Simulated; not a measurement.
# Mn2Na2Ge2, PBE with spin-orbit coupling: a self-consistent calculation at fixed positions

Program: an electronic-structure code (development build), plane waves with its own PAW datasets. The cell is a known structure type with other elements put in, then strained and with its atoms displaced. It was generated, and needn't be a real material.

## Input

Lengths are in Å, energies in eV and positions fractional. Keys for the starting density, mixing and convergence are left out.

```yaml
crystal:
  lattice:
    - [4.163048, -0.002185, 0.043472]
    - [-0.002185, 4.057617, 0.005746]
    - [0.074715, 0.009875, 7.070799]
  atoms:
    - { symbol: Mn, position: [0.059627, 0.973596, 0.047838], spin: 4.5, spin_axis: [0.01057, 0.0014, 0.99994] }
    - { symbol: Mn, position: [0.475286, 0.481539, 0.992841], spin: -4.5, spin_axis: [0.01057, 0.0014, 0.99994] }
    - { symbol: Na, position: [0.445103, 0.976638, 0.648679] }
    - { symbol: Na, position: [0.0104, 0.467712, 0.370376] }
    - { symbol: Ge, position: [0.503138, 0.974335, 0.245325] }
    - { symbol: Ge, position: [0.018555, 0.516764, 0.788079] }
kpoints:
  mp_grid: { grid: [4, 5, 3], shift: [0.5, 0.0, 0.0] }
magnetization:
  noncollinear: true
  spin_orbit: true
scf:
  occupations: { method: cold, width: 0.0661 }
hamiltonian:
  pseudopotentials: { kind: paw_fr }
  xc: pbe
basis:
  ecutwfc: 420
```

## Result

- Free energy: -19360.3657 eV per cell, -3226.7276 eV per atom (its zero depends on the PAW datasets)
- Energy extrapolated to zero smearing: -19360.3658 eV per cell
- Valence electrons: 76
- k-points at the start of the run: 60
- Spin: spinor wavefunctions
- Total spin moment of the cell: about (0.8, 0.0, -3.9) μB

Electrons near each atom are the smooth valence density's integral over a sphere (radii in Å: Mn 1.40, Na 1.40, Ge 1.40). The spheres may overlap, only waves up to 11 Å⁻¹ are summed, and the values aren't ionic charges. The spin moments are the program's own, under a smooth weight round each atom that overlaps its neighbours', so an atom can show some of a neighbour's spin and they needn't add up to the total.

| Atom | Electrons | Spin moment (x, y, z), μB |
|---|---|---|
| Mn 1 | 14.30 | -0.55, -2.00, -2.14 |
| Mn 2 | 14.27 | 1.35, 2.02, -1.81 |
| Na 3 | 8.35 | 0.00, 0.00, 0.01 |
| Na 4 | 8.37 | 0.00, 0.00, 0.01 |
| Ge 5 | 13.06 | -0.02, -0.01, 0.10 |
| Ge 6 | 13.01 | -0.02, 0.00, 0.12 |

Long-wave Fourier components of the smooth valence density, as its integral over the cell times exp(-iG·r), in electrons:

| h k l | d, Å | Re | Im |
|---|---|---|---|
| 0 0 1 | 7.070 | 19.9 | -3.22 |
| 1 0 0 | 4.162 | -0.35 | -10.5 |
| 0 1 0 | 4.058 | -0.09 | 3.20 |
| 1 0 1 | 3.620 | 2.03 | 2.35 |
| 1 0 -1 | 3.554 | -1.66 | -11.0 |
| 0 0 2 | 3.535 | -1.89 | -0.83 |
| 0 1 1 | 3.523 | -2.80 | -12.6 |
| 0 1 -1 | 3.515 | -1.51 | 14.9 |
| 1 -1 0 | 2.907 | -12.8 | -2.56 |
| 1 1 0 | 2.904 | -11.3 | -2.63 |
| 1 0 2 | 2.723 | -2.71 | 7.77 |
| 1 1 1 | 2.702 | 21.4 | 1.57 |
| 1 -1 1 | 2.701 | 25.3 | -7.16 |
| 1 -1 -1 | 2.677 | 20.7 | -2.25 |

This state isn't known to be the ground state.
